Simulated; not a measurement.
# Rh2SmB2, r2SCAN +U: a self-consistent calculation at fixed positions

Program: an electronic-structure code (development build), plane waves with its own PAW datasets. The cell is a known structure type with other elements put in, at an estimated volume. It was generated, and needn't be a real material.

## Input

Lengths are in Å, energies in eV and positions fractional. Keys for the starting density, mixing and convergence are left out.

```yaml
crystal:
  lattice:
    - [0.0, 3.76389268, 0.0]
    - [3.76389268, 0.0, 0.0]
    - [1.88194634, 1.88194634, -4.63118773]
  atoms:
    - { symbol: Rh, position: [0.75, 0.25, 0.5] }
    - { symbol: Rh, position: [0.25, 0.75, 0.5] }
    - { symbol: Sm, position: [0.0, 0.0, 0.0] }
    - { symbol: B, position: [0.375, 0.375, 0.25] }
    - { symbol: B, position: [0.625, 0.625, 0.75] }
kpoints:
  mp_grid: { grid: [5, 5, 4], shift: [0.5, 0.5, 0.5] }
magnetization:
  spin_polarized: true
scf:
  occupations: { method: fermi_dirac }
hamiltonian:
  pseudopotentials: { kind: paw }
  xc: r2scan
  hubbard:
    projectors: all-electron-ortho-atomic
    sites: [{ species: Sm, l: f, u_eff: 6.83 }]
basis:
  ecutwfc: 500
```

## Result

- Free energy: -21403.9037 eV per cell, -4280.7807 eV per atom (its zero depends on the PAW datasets)
- Energy extrapolated to zero smearing: -21403.8750 eV per cell
- Valence electrons: 56
- k-points at the start of the run: 50 (the crystal's symmetry wasn't imposed)
- Spin: collinear
- Total spin moment of the cell: about 5.2 μB

Electrons near each atom are the smooth valence density's integral over a sphere (radii in Å: Rh 1.40, Sm 1.40, B 1.15). The spheres may overlap, only waves up to 11 Å⁻¹ are summed, and the values aren't ionic charges. The spin moments are the program's own, from other spheres that don't overlap.

| Atom | Electrons | Spin moment, μB |
|---|---|---|
| Rh 1 | 16.80 | -0.03 |
| Rh 2 | 16.80 | -0.03 |
| Sm 3 | 13.72 | 5.06 |
| B 4 | 2.87 | 0.00 |
| B 5 | 2.87 | 0.00 |

Eigenvalues of the Hubbard occupation matrices (spin up; spin down):

- Sm 3 4f: 0.01 0.01 1.00 1.00 1.00 1.00 1.00; 0.00 0.00 0.00 0.01 0.01 0.01 0.01

Long-wave Fourier components of the smooth valence density, as its integral over the cell times exp(-iG·r), in electrons:

| h k l | d, Å | Re | Im |
|---|---|---|---|
| 0 0 1 | 4.631 | -15.9 | 0.00 |
| 0 1 0 | 3.487 | 7.44 | 0.00 |
| 1 0 0 | 3.487 | 7.44 | 0.00 |
| 0 1 1 | 3.487 | 7.43 | 0.00 |
| 1 0 1 | 3.487 | 7.43 | 0.00 |
| 1 1 1 | 2.662 | -9.44 | 0.00 |
| 1 -1 0 | 2.662 | -9.45 | 0.00 |
| 0 1 -1 | 2.387 | 7.76 | 0.00 |
| 1 0 -1 | 2.387 | 7.76 | 0.00 |
| 0 1 2 | 2.387 | 7.76 | 0.00 |
| 1 0 2 | 2.387 | 7.76 | 0.00 |
| 0 0 2 | 2.316 | 20.9 | 0.00 |
| 1 1 0 | 2.308 | 22.5 | 0.00 |
| 1 1 2 | 2.308 | 22.5 | 0.00 |

This state isn't known to be the ground state. An open f shell has many self-consistent states, and a run often ends in a higher one.
